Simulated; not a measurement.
# Sr2SnH2Ga2, PBE: a self-consistent calculation at fixed positions

Program: an electronic-structure code (development build), plane waves with its own PAW datasets. The cell is a crystal's, with a point defect. It was generated, and needn't be a real material.

## Input

Lengths are in Å, energies in eV and positions fractional. Keys for the starting density, mixing and convergence are left out.

```yaml
crystal:
  lattice:
    - [6.509059, 3.765715, 0.004554]
    - [-2.174295, 3.773698, 0.008211]
    - [-0.002117, 0.009756, 5.040818]
  atoms:
    - { symbol: Sr, position: [0.004124, 0.977902, 0.991554] }
    - { symbol: Sr, position: [0.497876, 0.496303, 0.987844] }
    - { symbol: Sn, position: [0.173435, 0.477964, 0.44339] }
    - { symbol: H, position: [0.338268, 0.975929, 0.938784] }
    - { symbol: H, position: [0.836407, 0.468015, 0.94733] }
    - { symbol: Ga, position: [0.317125, 0.998556, 0.600187] }
    - { symbol: Ga, position: [0.837605, 0.493225, 0.591734] }
kpoints:
  mp_grid: { grid: [3, 4, 4], shift: [0.5, 0.0, 0.5] }
magnetization:
  spin_polarized: false
scf:
  occupations: { method: fermi_dirac }
  lower_state_search: "off"
hamiltonian:
  pseudopotentials: { kind: paw }
  xc: pbe
basis:
  ecutwfc: 420
```

## Result

- Free energy: -20711.8137 eV per cell, -2958.8305 eV per atom (its zero depends on the PAW datasets)
- Energy extrapolated to zero smearing: -20711.7977 eV per cell
- Valence electrons: 62
- k-points at the start of the run: 24
- Spin: not polarised

Electrons near each atom are the smooth valence density's integral over a sphere (radii in Å: Sr 1.40, Sn 1.40, H 0.66, Ga 1.40). The spheres may overlap, only waves up to 11 Å⁻¹ are summed, and the values aren't ionic charges.

| Atom | Electrons |
|---|---|
| Sr 1 | 8.04 |
| Sr 2 | 8.01 |
| Sn 3 | 12.50 |
| H 4 | 0.67 |
| H 5 | 0.66 |
| Ga 6 | 12.22 |
| Ga 7 | 11.96 |

Long-wave Fourier components of the smooth valence density, as its integral over the cell times exp(-iG·r), in electrons:

| h k l | d, Å | Re | Im |
|---|---|---|---|
| 1 0 0 | 7.520 | 7.24 | -12.3 |
| 0 0 1 | 5.041 | -13.3 | 10.4 |
| 0 1 0 | 4.355 | -10.6 | -1.11 |
| 1 0 1 | 4.189 | -7.93 | 7.04 |
| 1 0 -1 | 4.185 | -3.02 | 9.85 |
| 1 1 0 | 3.772 | -3.71 | -10.9 |
| 1 -1 0 | 3.766 | -2.78 | -10.6 |
| 2 0 0 | 3.760 | -6.11 | 9.87 |
| 0 1 1 | 3.302 | 8.02 | 5.43 |
| 0 1 -1 | 3.289 | 8.59 | -1.54 |
| 1 1 1 | 3.026 | 31.9 | 4.06 |
| 1 -1 -1 | 3.021 | 6.14 | 7.65 |
| 2 0 1 | 3.016 | 10.2 | -8.58 |
| 1 1 -1 | 3.014 | 7.90 | 8.98 |

This state isn't known to be the ground state.
